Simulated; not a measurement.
# CoF3Rb, PBE: a self-consistent calculation at fixed positions

Program: an electronic-structure code (development build), plane waves with its own PAW datasets. The cell is a known structure type with other elements put in, at an estimated volume. It was generated, and needn't be a real material.

## Input

Lengths are in Å, energies in eV and positions fractional. Keys for the starting density, mixing and convergence are left out.

```yaml
crystal:
  lattice:
    - [4.07408618, 0.0, 0.0]
    - [0.0, 4.07408618, 0.0]
    - [0.0, 0.0, 4.07408618]
  atoms:
    - { symbol: Co, position: [0.0, 0.0, 0.0], spin: 3.0 }
    - { symbol: F, position: [0.5, 0.0, 0.0] }
    - { symbol: F, position: [0.0, 0.5, 0.0] }
    - { symbol: F, position: [0.0, 0.0, 0.5] }
    - { symbol: Rb, position: [0.5, 0.5, 0.5] }
kpoints:
  mp_grid: { grid: [5, 5, 5], shift: [0.5, 0.5, 0.5] }
magnetization:
  spin_polarized: true
scf:
  occupations: { method: gaussian, width: 0.021 }
hamiltonian:
  pseudopotentials: { kind: paw }
  xc: pbe
basis:
  ecutwfc: 420
```

## Result

- Free energy: -10820.9279 eV per cell, -2164.1856 eV per atom (its zero depends on the PAW datasets)
- Energy extrapolated to zero smearing: -10820.9278 eV per cell
- Valence electrons: 47
- k-points at the start of the run: 63 (the crystal's symmetry wasn't imposed)
- Spin: collinear
- Total spin moment of the cell: about 3.0 μB

Electrons near each atom are the smooth valence density's integral over a sphere (radii in Å: Co 1.39, F 0.96, Rb 1.40). The spheres may overlap, only waves up to 11 Å⁻¹ are summed, and the values aren't ionic charges. The spin moments are the program's own, from other spheres that don't overlap.

| Atom | Electrons | Spin moment, μB |
|---|---|---|
| Co 1 | 16.47 | 2.57 |
| F 2 | 6.73 | 0.08 |
| F 3 | 6.73 | 0.08 |
| F 4 | 6.73 | 0.08 |
| Rb 5 | 7.52 | 0.00 |

Long-wave Fourier components of the smooth valence density, as its integral over the cell times exp(-iG·r), in electrons:

| h k l | d, Å | Re | Im |
|---|---|---|---|
| 0 0 1 | 4.074 | 14.5 | 0.00 |
| 0 1 0 | 4.074 | 14.5 | 0.00 |
| 1 0 0 | 4.074 | 14.5 | 0.00 |
| 0 1 1 | 2.881 | 10.8 | 0.00 |
| 0 1 -1 | 2.881 | 10.7 | 0.00 |
| 1 0 1 | 2.881 | 10.8 | 0.00 |
| 1 0 -1 | 2.881 | 10.7 | 0.00 |
| 1 1 0 | 2.881 | 10.8 | 0.00 |
| 1 -1 0 | 2.881 | 10.7 | 0.00 |
| 1 1 1 | 2.352 | -5.93 | 0.00 |
| 1 1 -1 | 2.352 | -5.96 | 0.00 |
| 1 -1 1 | 2.352 | -5.96 | 0.00 |
| 1 -1 -1 | 2.352 | -5.96 | 0.00 |
| 0 0 2 | 2.037 | 23.9 | 0.00 |

This state isn't known to be the ground state.
